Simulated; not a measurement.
# Ni2Ti2, HSE06: a self-consistent calculation at fixed positions

Program: an electronic-structure code (development build), plane waves with its own PAW datasets. The cell matches entry 1522310 of the Crystallography Open Database, at 0.995 times its volume per atom.

## Input

Lengths are in Å, energies in eV and positions fractional. Keys for the starting density, mixing and convergence are left out.

```yaml
crystal:
  lattice:
    - [4.63745779, 0.0, 0.0]
    - [0.0, 4.10044697, 0.0]
    - [-0.39157871, 0.0, 2.86604075]
  atoms:
    - { symbol: Ni, position: [0.6752, 0.25, 0.0372], spin: 2.0 }
    - { symbol: Ni, position: [0.3248, 0.75, 0.9628], spin: -2.0 }
    - { symbol: Ti, position: [0.2164, 0.25, 0.4176], spin: 1.0 }
    - { symbol: Ti, position: [0.7836, 0.75, 0.5824], spin: -1.0 }
kpoints:
  mp_grid: { grid: [4, 5, 6], shift: [0, 0, 0] }
magnetization:
  spin_polarized: true
scf:
  occupations: { method: fermi_dirac }
hamiltonian:
  pseudopotentials: { kind: paw }
  xc: hse06
basis:
  ecutwfc: 420
```

## Result

- Free energy: -16674.8343 eV per cell, -4168.7086 eV per atom (its zero depends on the PAW datasets)
- Energy extrapolated to zero smearing: -16674.8146 eV per cell
- Valence electrons: 60
- k-points at the start of the run: 42
- Spin: collinear
- Total spin moment of the cell: about 0.0 μB

Electrons near each atom are the smooth valence density's integral over a sphere (radii in Å: Ni 1.38, Ti 1.40). The spheres may overlap, only waves up to 11 Å⁻¹ are summed, and the values aren't ionic charges. The spin moments are the program's own, from other spheres that don't overlap.

| Atom | Electrons | Spin moment, μB |
|---|---|---|
| Ni 1 | 17.96 | 0.69 |
| Ni 2 | 17.96 | -0.69 |
| Ti 3 | 11.01 | 0.16 |
| Ti 4 | 11.01 | -0.16 |

Long-wave Fourier components of the smooth valence density, as its integral over the cell times exp(-iG·r), in electrons:

| h k l | d, Å | Re | Im |
|---|---|---|---|
| 1 0 0 | 4.595 | -10.4 | 0.00 |
| 1 1 0 | 3.059 | 10.2 | 0.00 |
| 1 -1 0 | 3.059 | -10.2 | 0.00 |
| 0 0 1 | 2.866 | 14.0 | 0.00 |
| 1 0 -1 | 2.595 | -12.5 | 0.00 |
| 0 1 1 | 2.349 | -11.2 | 0.00 |
| 0 1 -1 | 2.349 | 11.2 | 0.00 |
| 2 0 0 | 2.297 | -23.9 | 0.00 |
| 1 0 1 | 2.296 | -12.8 | 0.00 |
| 1 1 -1 | 2.192 | 27.2 | 0.00 |
| 1 -1 -1 | 2.192 | -27.2 | 0.00 |
| 0 2 0 | 2.050 | -31.0 | 0.00 |
| 2 1 0 | 2.004 | -20.6 | 0.00 |
| 2 -1 0 | 2.004 | 20.6 | 0.00 |

This state isn't known to be the ground state.
